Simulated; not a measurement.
# Ir2Sn8Li2, r2SCAN: a self-consistent calculation at fixed positions

Program: an electronic-structure code (development build), plane waves with its own PAW datasets. The cell is a slab in vacuum. It was generated, and needn't be a real material.

## Input

Lengths are in Å, energies in eV and positions fractional. Keys for the starting density, mixing and convergence are left out.

```yaml
crystal:
  lattice:
    - [7.259002, 0.0, 0.0]
    - [2.925585, -5.835839, 0.0]
    - [0.0, 0.0, 21.55465245]
  atoms:
    - { symbol: Ir, position: [0.674671, 0.207547, 0.40772795] }
    - { symbol: Ir, position: [0.940784, 0.584299, 0.53511245] }
    - { symbol: Sn, position: [0.701051, 0.370329, 0.52291409] }
    - { symbol: Sn, position: [0.601112, 0.914403, 0.47667326] }
    - { symbol: Sn, position: [0.859418, 0.972993, 0.60565358] }
    - { symbol: Sn, position: [0.426674, 0.690278, 0.39434642] }
    - { symbol: Sn, position: [0.188882, 0.126451, 0.54584717] }
    - { symbol: Sn, position: [0.284328, 0.579802, 0.599049] }
    - { symbol: Sn, position: [0.028144, 0.891643, 0.46618393] }
    - { symbol: Sn, position: [0.939514, 0.42844, 0.4140937] }
    - { symbol: Li, position: [0.558515, 0.793858, 0.60564993] }
    - { symbol: Li, position: [0.312576, 0.400678, 0.46506576] }
kpoints:
  mp_grid: { grid: [3, 3, 1], shift: [0.0, 0.0, 0.0] }
magnetization:
  spin_polarized: false
scf:
  occupations: { method: fermi_dirac, width: 0.0576 }
  lower_state_search: "off"
hamiltonian:
  pseudopotentials: { kind: paw }
  xc: r2scan
efield:
  axis: 3
  dipole_correction: true
basis:
  ecutwfc: 500
```

## Result

- Free energy: -72614.5898 eV per cell, -6051.2158 eV per atom (its zero depends on the PAW datasets)
- Energy extrapolated to zero smearing: -72614.5535 eV per cell
- Valence electrons: 152
- k-points at the start of the run: 5
- Spin: not polarised

Electrons near each atom are the smooth valence density's integral over a sphere (radii in Å: Ir 1.40, Sn 1.40, Li 1.40). The spheres may overlap, only waves up to 11 Å⁻¹ are summed, and the values aren't ionic charges.

| Atom | Electrons |
|---|---|
| Ir 1 | 15.89 |
| Ir 2 | 16.06 |
| Sn 3 | 12.32 |
| Sn 4 | 12.33 |
| Sn 5 | 12.22 |
| Sn 6 | 12.16 |
| Sn 7 | 12.27 |
| Sn 8 | 12.14 |
| Sn 9 | 12.31 |
| Sn 10 | 12.14 |
| Li 11 | 2.54 |
| Li 12 | 2.84 |

Long-wave Fourier components of the smooth valence density, as its integral over the cell times exp(-iG·r), in electrons:

| h k l | d, Å | Re | Im |
|---|---|---|---|
| 0 0 1 | 21.555 | -135 | -2.45 |
| 0 0 2 | 10.777 | 90.1 | 3.86 |
| 0 0 3 | 7.185 | -37.0 | -3.43 |
| 1 0 0 | 6.489 | 12.5 | 19.4 |
| 1 0 1 | 6.214 | -5.57 | -8.42 |
| 1 0 -1 | 6.214 | -20.1 | -27.3 |
| 0 1 0 | 5.836 | -4.38 | 4.07 |
| 1 1 0 | 5.828 | 13.3 | 6.17 |
| 0 1 1 | 5.633 | -1.96 | 0.10 |
| 0 1 -1 | 5.633 | 8.80 | -5.81 |
| 1 1 1 | 5.626 | -17.5 | -7.49 |
| 1 1 -1 | 5.626 | 0.38 | -0.94 |
| 1 0 2 | 5.559 | 0.95 | -1.14 |
| 1 0 -2 | 5.559 | 25.8 | 28.6 |

This state isn't known to be the ground state.
